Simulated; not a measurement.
# PrBRh3, r2SCAN: a self-consistent calculation at fixed positions

Program: an electronic-structure code (development build), plane waves with its own PAW datasets. The cell matches entry 1511303 of the Crystallography Open Database, at 0.998 times its volume per atom.

## Input

Lengths are in Å, energies in eV and positions fractional. Keys for the starting density, mixing and convergence are left out.

```yaml
crystal:
  lattice:
    - [4.20742371, 0.0, 0.0]
    - [0.0, 4.20742371, 0.0]
    - [0.0, 0.0, 4.20742371]
  atoms:
    - { symbol: Pr, position: [0.0, 0.0, 0.0] }
    - { symbol: B, position: [0.5, 0.5, 0.5] }
    - { symbol: Rh, position: [0.0, 0.5, 0.5] }
    - { symbol: Rh, position: [0.5, 0.0, 0.5] }
    - { symbol: Rh, position: [0.5, 0.5, 0.0] }
kpoints:
  mp_grid: { grid: [4, 4, 4], shift: [0.5, 0.5, 0.5] }
magnetization:
  spin_polarized: false
scf:
  occupations: { method: cold, width: 0.0419 }
  lower_state_search: standard
hamiltonian:
  pseudopotentials: { kind: paw }
  xc: r2scan
basis:
  ecutwfc: 500
```

## Result

- Free energy: -26353.5937 eV per cell, -5270.7187 eV per atom (its zero depends on the PAW datasets)
- Energy extrapolated to zero smearing: -26353.5915 eV per cell
- Valence electrons: 67
- k-points at the start of the run: 4
- Spin: not polarised

Electrons near each atom are the smooth valence density's integral over a sphere (radii in Å: Pr 1.40, B 1.15, Rh 1.40). The spheres may overlap, only waves up to 11 Å⁻¹ are summed, and the values aren't ionic charges.

| Atom | Electrons |
|---|---|
| Pr 1 | 10.51 |
| B 2 | 3.35 |
| Rh 3 | 16.51 |
| Rh 4 | 16.51 |
| Rh 5 | 16.51 |

Long-wave Fourier components of the smooth valence density, as its integral over the cell times exp(-iG·r), in electrons:

| h k l | d, Å | Re | Im |
|---|---|---|---|
| 0 0 1 | 4.207 | -7.16 | 0.00 |
| 0 1 0 | 4.207 | -7.16 | 0.00 |
| 1 0 0 | 4.207 | -7.16 | 0.00 |
| 0 1 1 | 2.975 | -3.90 | 0.00 |
| 0 1 -1 | 2.975 | -3.90 | 0.00 |
| 1 0 1 | 2.975 | -3.90 | 0.00 |
| 1 0 -1 | 2.975 | -3.90 | 0.00 |
| 1 1 0 | 2.975 | -3.90 | 0.00 |
| 1 -1 0 | 2.975 | -3.90 | 0.00 |
| 1 1 1 | 2.429 | 28.9 | 0.00 |
| 1 1 -1 | 2.429 | 28.9 | 0.00 |
| 1 -1 1 | 2.429 | 28.9 | 0.00 |
| 1 -1 -1 | 2.429 | 28.9 | 0.00 |
| 0 0 2 | 2.104 | 24.8 | 0.00 |

This state isn't known to be the ground state.
